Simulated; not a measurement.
# CCl, r2SCAN: a self-consistent calculation at fixed positions

Program: an electronic-structure code (development build), plane waves with its own PAW datasets. The cell is a known structure type with other elements put in, then strained and with its atoms displaced. It was generated, and needn't be a real material.

## Input

Lengths are in Å, energies in eV and positions fractional. Keys for the starting density, mixing and convergence are left out.

```yaml
crystal:
  lattice:
    - [0.032038, 2.470561, 2.406072]
    - [2.61548, -0.013021, 2.451131]
    - [2.686071, 2.58621, -0.083611]
  atoms:
    - { symbol: C, position: [4.0e-06, 0.988491, 0.018856] }
    - { symbol: Cl, position: [0.239255, 0.258615, 0.239668] }
kpoints:
  mp_grid: { grid: [6, 6, 6], shift: [0.0, 0.5, 0.5] }
magnetization:
  spin_polarized: false
scf:
  occupations: { method: fermi_dirac }
  lower_state_search: "off"
hamiltonian:
  pseudopotentials: { kind: paw }
  xc: r2scan
basis:
  ecutwfc: 500
```

## Result

- Free energy: -1329.1663 eV per cell, -664.5831 eV per atom (its zero depends on the PAW datasets)
- Energy extrapolated to zero smearing: -1329.1397 eV per cell
- Valence electrons: 11
- k-points at the start of the run: 108
- Spin: not polarised

Electrons near each atom are the smooth valence density's integral over a sphere (radii in Å: C 1.06, Cl 1.28). The spheres may overlap, only waves up to 11 Å⁻¹ are summed, and the values aren't ionic charges.

| Atom | Electrons |
|---|---|
| C 1 | 3.21 |
| Cl 2 | 6.18 |

Long-wave Fourier components of the smooth valence density, as its integral over the cell times exp(-iG·r), in electrons:

| h k l | d, Å | Re | Im |
|---|---|---|---|
| 0 0 1 | 3.042 | 2.37 | -3.64 |
| 0 1 0 | 2.936 | 1.93 | -3.14 |
| 1 1 1 | 2.907 | 1.84 | 3.15 |
| 1 0 0 | 2.862 | 2.27 | -3.16 |
| 0 1 1 | 2.633 | -0.91 | -0.12 |
| 1 0 1 | 2.531 | -0.82 | -0.55 |
| 1 1 0 | 2.468 | -0.79 | 0.09 |
| 1 1 2 | 1.861 | 1.89 | 0.05 |
| 0 1 -1 | 1.814 | 1.67 | 0.00 |
| 1 0 -1 | 1.813 | 1.69 | 0.06 |
| 1 -1 0 | 1.790 | 1.72 | 0.06 |
| 1 2 1 | 1.788 | 1.74 | 0.05 |
| 2 1 1 | 1.724 | 1.44 | 0.08 |
| 0 1 2 | 1.604 | 0.47 | 0.38 |

This state isn't known to be the ground state.
